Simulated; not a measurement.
# Sn2Ni2, a composed functional: a self-consistent calculation at fixed positions

Program: an electronic-structure code (development build), plane waves with its own PAW datasets. The cell is a known structure type with other elements put in, then strained and with its atoms displaced. It was generated, and needn't be a real material.

## Input

Lengths are in Å, energies in eV and positions fractional. Keys for the starting density, mixing and convergence are left out.

```yaml
crystal:
  lattice:
    - [3.862422, 0.0435, -0.045218]
    - [-1.893539, 3.252387, 0.031659]
    - [-0.063032, 0.014567, 5.397806]
  atoms:
    - { symbol: Sn, position: [0.33909, 0.681075, 0.273411] }
    - { symbol: Sn, position: [0.655769, 0.342945, 0.743207] }
    - { symbol: Ni, position: [0.001707, 0.974783, 0.010748], spin: 2.0 }
    - { symbol: Ni, position: [0.021665, 0.011587, 0.497686], spin: 2.0 }
kpoints:
  mp_grid: { grid: [5, 6, 4], shift: [0, 0, 0] }
magnetization:
  spin_polarized: true
scf:
  occupations: { method: fermi_dirac, width: 0.0174 }
hamiltonian:
  pseudopotentials: { kind: paw }
  xc:
    exchange: pbe
    correlation: pbe
    exx: { coeff: 0.169, omega: 0.197 }
basis:
  ecutwfc: 420
```

## Result

- Free energy: -23731.3945 eV per cell, -5932.8486 eV per atom (its zero depends on the PAW datasets)
- Energy extrapolated to zero smearing: -23731.3935 eV per cell
- Valence electrons: 64
- k-points at the start of the run: 62
- Spin: collinear, with every site's spin moment under 0.01 μB

Electrons near each atom are the smooth valence density's integral over a sphere (radii in Å: Sn 1.40, Ni 1.38). The spheres may overlap, only waves up to 11 Å⁻¹ are summed, and the values aren't ionic charges.

| Atom | Electrons |
|---|---|
| Sn 1 | 12.45 |
| Sn 2 | 12.39 |
| Ni 3 | 17.82 |
| Ni 4 | 18.05 |

Long-wave Fourier components of the smooth valence density, as its integral over the cell times exp(-iG·r), in electrons:

| h k l | d, Å | Re | Im |
|---|---|---|---|
| 0 0 1 | 5.397 | -2.21 | -1.24 |
| 1 0 0 | 3.359 | 18.9 | -2.28 |
| 1 -1 0 | 3.293 | 20.1 | -4.09 |
| 0 1 0 | 3.273 | 19.8 | 1.87 |
| 1 0 -1 | 2.874 | 13.9 | 3.74 |
| 1 -1 -1 | 2.840 | -12.8 | -2.18 |
| 1 0 1 | 2.830 | -12.0 | 1.02 |
| 0 1 1 | 2.806 | 13.8 | 0.21 |
| 0 1 -1 | 2.792 | -12.8 | 4.43 |
| 1 -1 1 | 2.783 | 13.6 | -1.90 |
| 0 0 2 | 2.698 | 11.3 | 0.16 |
| 1 0 -2 | 2.122 | 26.0 | 0.05 |
| 1 -1 -2 | 2.111 | 28.8 | -0.04 |
| 0 1 2 | 2.088 | 25.1 | -0.85 |

This state isn't known to be the ground state.
